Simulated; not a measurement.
# ZrN, BLYP: a self-consistent calculation at fixed positions

Program: an electronic-structure code (development build), plane waves with its own PAW datasets. The cell is a known structure type with other elements put in, at an estimated volume. It was generated, and needn't be a real material.

## Input

Lengths are in Å, energies in eV and positions fractional. Keys for the starting density, mixing and convergence are left out.

```yaml
crystal:
  lattice:
    - [0.0, 2.35309, 2.35309]
    - [2.35309, 0.0, 2.35309]
    - [2.35309, 2.35309, 0.0]
  atoms:
    - { symbol: Zr, position: [0.0, 0.0, 0.0] }
    - { symbol: "N", position: [0.5, 0.5, 0.5] }
kpoints:
  mp_grid: { grid: [7, 7, 7], shift: [0.0, 0.0, 0.0] }
magnetization:
  spin_polarized: false
scf:
  occupations: { method: fermi_dirac }
  lower_state_search: "off"
hamiltonian:
  pseudopotentials: { kind: paw }
  xc: blyp
basis:
  ecutwfc: 420
```

## Result

- Free energy: -4585.3323 eV per cell, -2292.6661 eV per atom (its zero depends on the PAW datasets)
- Energy extrapolated to zero smearing: -4585.3181 eV per cell
- Valence electrons: 17
- k-points at the start of the run: 20
- Spin: not polarised

Electrons near each atom are the smooth valence density's integral over a sphere (radii in Å: Zr 1.40, N 1.02). The spheres may overlap, only waves up to 11 Å⁻¹ are summed, and the values aren't ionic charges.

| Atom | Electrons |
|---|---|
| Zr 1 | 10.17 |
| N 2 | 4.92 |

Long-wave Fourier components of the smooth valence density, as its integral over the cell times exp(-iG·r), in electrons:

| h k l | d, Å | Re | Im |
|---|---|---|---|
| 0 0 1 | 2.717 | 2.06 | 0.00 |
| 0 1 0 | 2.717 | 2.06 | 0.00 |
| 1 0 0 | 2.717 | 2.06 | 0.00 |
| 1 1 1 | 2.717 | 2.06 | 0.00 |
| 0 1 1 | 2.353 | 6.97 | 0.00 |
| 1 0 1 | 2.353 | 6.97 | 0.00 |
| 1 1 0 | 2.353 | 6.97 | 0.00 |
| 0 1 -1 | 1.664 | 3.38 | 0.00 |
| 1 0 -1 | 1.664 | 3.38 | 0.00 |
| 1 1 2 | 1.664 | 3.38 | 0.00 |
| 1 2 1 | 1.664 | 3.38 | 0.00 |
| 1 -1 0 | 1.664 | 3.38 | 0.00 |
| 2 1 1 | 1.664 | 3.38 | 0.00 |
| 1 1 -1 | 1.419 | 0.29 | 0.00 |

This state isn't known to be the ground state.
